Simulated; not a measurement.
# CsAuAs6, a composed functional: a self-consistent calculation at fixed positions

Program: an electronic-structure code (development build), plane waves with its own PAW datasets. The cell is a known structure type with other elements put in, then strained and with its atoms displaced. It was generated, and needn't be a real material.

## Input

Lengths are in Å, energies in eV and positions fractional. Keys for the starting density, mixing and convergence are left out.

```yaml
crystal:
  lattice:
    - [4.441773, 2.547762, 2.880396]
    - [-4.471103, 2.562555, 2.912352]
    - [-0.001854, -5.108363, 2.894639]
  atoms:
    - { symbol: Cs, position: [0.510633, 0.501458, 0.493498] }
    - { symbol: Au, position: [0.985571, 0.004596, 0.978823] }
    - { symbol: As, position: [0.25794, 0.289596, 0.933542] }
    - { symbol: As, position: [0.948424, 0.314413, 0.283252] }
    - { symbol: As, position: [0.260281, 0.931947, 0.25718] }
    - { symbol: As, position: [0.042911, 0.697861, 0.664474] }
    - { symbol: As, position: [0.747974, 0.69656, 0.039497] }
    - { symbol: As, position: [0.719174, 0.085548, 0.716722] }
kpoints:
  mp_grid: { grid: [2, 2, 2], shift: [0, 0, 0] }
magnetization:
  spin_polarized: false
scf:
  occupations: { method: fermi_dirac }
hamiltonian:
  pseudopotentials: { kind: paw }
  xc:
    exchange: pbe
    correlation: pbe
    exx: { coeff: 0.356, omega: 0.131 }
basis:
  ecutwfc: 420
```

## Result

The hybrid ran on the mesh above. Its free energy and density were then corrected to a 3×3×3 mesh, by adding the change that a PBE run showed between the two meshes.

- Free energy: -47968.5012 eV per cell, -5996.0627 eV per atom (its zero depends on the PAW datasets)
- Valence electrons: 118
- k-points at the start of the run: 8
- Spin: not polarised

Electrons near each atom are the smooth valence density's integral over a sphere (radii in Å: Cs 1.40, Au 1.40, As 1.40). The spheres may overlap, only waves up to 11 Å⁻¹ are summed, and the values aren't ionic charges.

| Atom | Electrons |
|---|---|
| Cs 1 | 6.77 |
| Au 2 | 18.97 |
| As 3 | 14.00 |
| As 4 | 13.81 |
| As 5 | 13.96 |
| As 6 | 13.76 |
| As 7 | 14.00 |
| As 8 | 14.05 |

Long-wave Fourier components of the smooth valence density, as its integral over the cell times exp(-iG·r), in electrons:

| h k l | d, Å | Re | Im |
|---|---|---|---|
| 0 1 0 | 5.787 | 16.2 | -1.67 |
| 0 0 1 | 5.746 | 21.8 | 2.17 |
| 1 0 0 | 5.743 | 30.8 | 2.38 |
| 1 -1 0 | 4.456 | 14.7 | -2.64 |
| 0 1 -1 | 4.439 | 15.7 | -5.06 |
| 1 0 -1 | 4.426 | 20.8 | 1.31 |
| 0 1 1 | 3.792 | 10.1 | -0.20 |
| 1 1 0 | 3.780 | 2.80 | 0.08 |
| 1 0 1 | 3.775 | 0.96 | -0.17 |
| 1 -1 -1 | 3.525 | 39.0 | -1.13 |
| 1 -1 1 | 3.518 | 31.4 | 5.28 |
| 1 1 -1 | 3.506 | 31.7 | -4.50 |
| 1 1 1 | 2.896 | -47.0 | -4.21 |
| 0 2 0 | 2.894 | -5.61 | -2.22 |

This state isn't known to be the ground state.
